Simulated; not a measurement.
# Ir4B4Sm2, PBE +U: a self-consistent calculation at fixed positions

Program: an electronic-structure code (development build), plane waves with its own PAW datasets. The cell is a known structure type with other elements put in, at an estimated volume. It was generated, and needn't be a real material.

## Input

Lengths are in Å, energies in eV and positions fractional. Keys for the starting density, mixing and convergence are left out.

```yaml
crystal:
  lattice:
    - [0.0, 4.71087061, 2.92983867]
    - [0.0, -4.71087061, 2.92983867]
    - [5.51834651, 0.0, -2.92983867]
  atoms:
    - { symbol: Ir, position: [0.74763, 0.49763, 0.99526], spin: 1.0 }
    - { symbol: Ir, position: [0.00237, 0.75237, 0.50474], spin: 1.0 }
    - { symbol: Ir, position: [0.25237, 0.50237, 0.00474], spin: 1.0 }
    - { symbol: Ir, position: [0.99763, 0.24763, 0.49526], spin: 1.0 }
    - { symbol: B, position: [0.696, 0.804, 0.25] }
    - { symbol: B, position: [0.054, 0.446, 0.25] }
    - { symbol: B, position: [0.304, 0.196, 0.75] }
    - { symbol: B, position: [0.946, 0.554, 0.75] }
    - { symbol: Sm, position: [0.375, 0.125, 0.25], spin: 5.0 }
    - { symbol: Sm, position: [0.625, 0.875, 0.75], spin: 5.0 }
kpoints:
  mp_grid: { grid: [4, 4, 3], shift: [0.0, 0.0, 0.0] }
magnetization:
  spin_polarized: true
scf:
  occupations: { method: fermi_dirac, width: 0.0121 }
hamiltonian:
  pseudopotentials: { kind: paw }
  xc: pbe
  hubbard:
    projectors: all-electron-ortho-atomic
    sites: [{ species: Ir, l: d, u: 3.88, j: 0.81 }]
basis:
  ecutwfc: 420
```

## Result

- Free energy: -64850.5373 eV per cell, -6485.0537 eV per atom (its zero depends on the PAW datasets)
- Energy extrapolated to zero smearing: -64850.5334 eV per cell
- Valence electrons: 112
- k-points at the start of the run: 26 (the crystal's symmetry wasn't imposed)
- Spin: collinear
- Total spin moment of the cell: about 11.6 μB

Electrons near each atom are the smooth valence density's integral over a sphere (radii in Å: Ir 1.40, B 1.15, Sm 1.40). The spheres may overlap, only waves up to 11 Å⁻¹ are summed, and the values aren't ionic charges. The spin moments are the program's own, from other spheres that don't overlap.

| Atom | Electrons | Spin moment, μB |
|---|---|---|
| Ir 1 | 16.43 | 0.00 |
| Ir 2 | 16.43 | 0.00 |
| Ir 3 | 16.43 | 0.00 |
| Ir 4 | 16.43 | 0.00 |
| B 5 | 3.05 | 0.00 |
| B 6 | 3.05 | 0.00 |
| B 7 | 3.05 | 0.00 |
| B 8 | 3.05 | 0.00 |
| Sm 9 | 13.72 | 5.55 |
| Sm 10 | 13.73 | 5.55 |

Long-wave Fourier components of the smooth valence density, as its integral over the cell times exp(-iG·r), in electrons:

| h k l | d, Å | Re | Im |
|---|---|---|---|
| 0 1 0 | 4.536 | -12.2 | 0.00 |
| 0 1 -1 | 4.536 | -12.2 | 0.00 |
| 1 0 0 | 4.536 | 12.2 | 0.00 |
| 1 0 -1 | 4.536 | -12.2 | 0.00 |
| 1 -1 1 | 3.583 | -14.4 | 0.00 |
| 1 -1 -1 | 3.583 | 14.4 | 0.00 |
| 0 1 1 | 2.958 | -31.2 | 0.00 |
| 0 1 -2 | 2.958 | -31.2 | 0.00 |
| 1 0 1 | 2.958 | -31.2 | 0.00 |
| 1 0 -2 | 2.958 | 31.2 | 0.00 |
| 0 0 2 | 2.759 | 15.5 | 0.00 |
| 1 -2 0 | 2.685 | -3.48 | 0.00 |
| 1 -2 1 | 2.685 | 3.48 | 0.00 |
| 2 -1 0 | 2.685 | 3.48 | 0.00 |

This state isn't known to be the ground state. An open f shell has many self-consistent states, and a run often ends in a higher one.
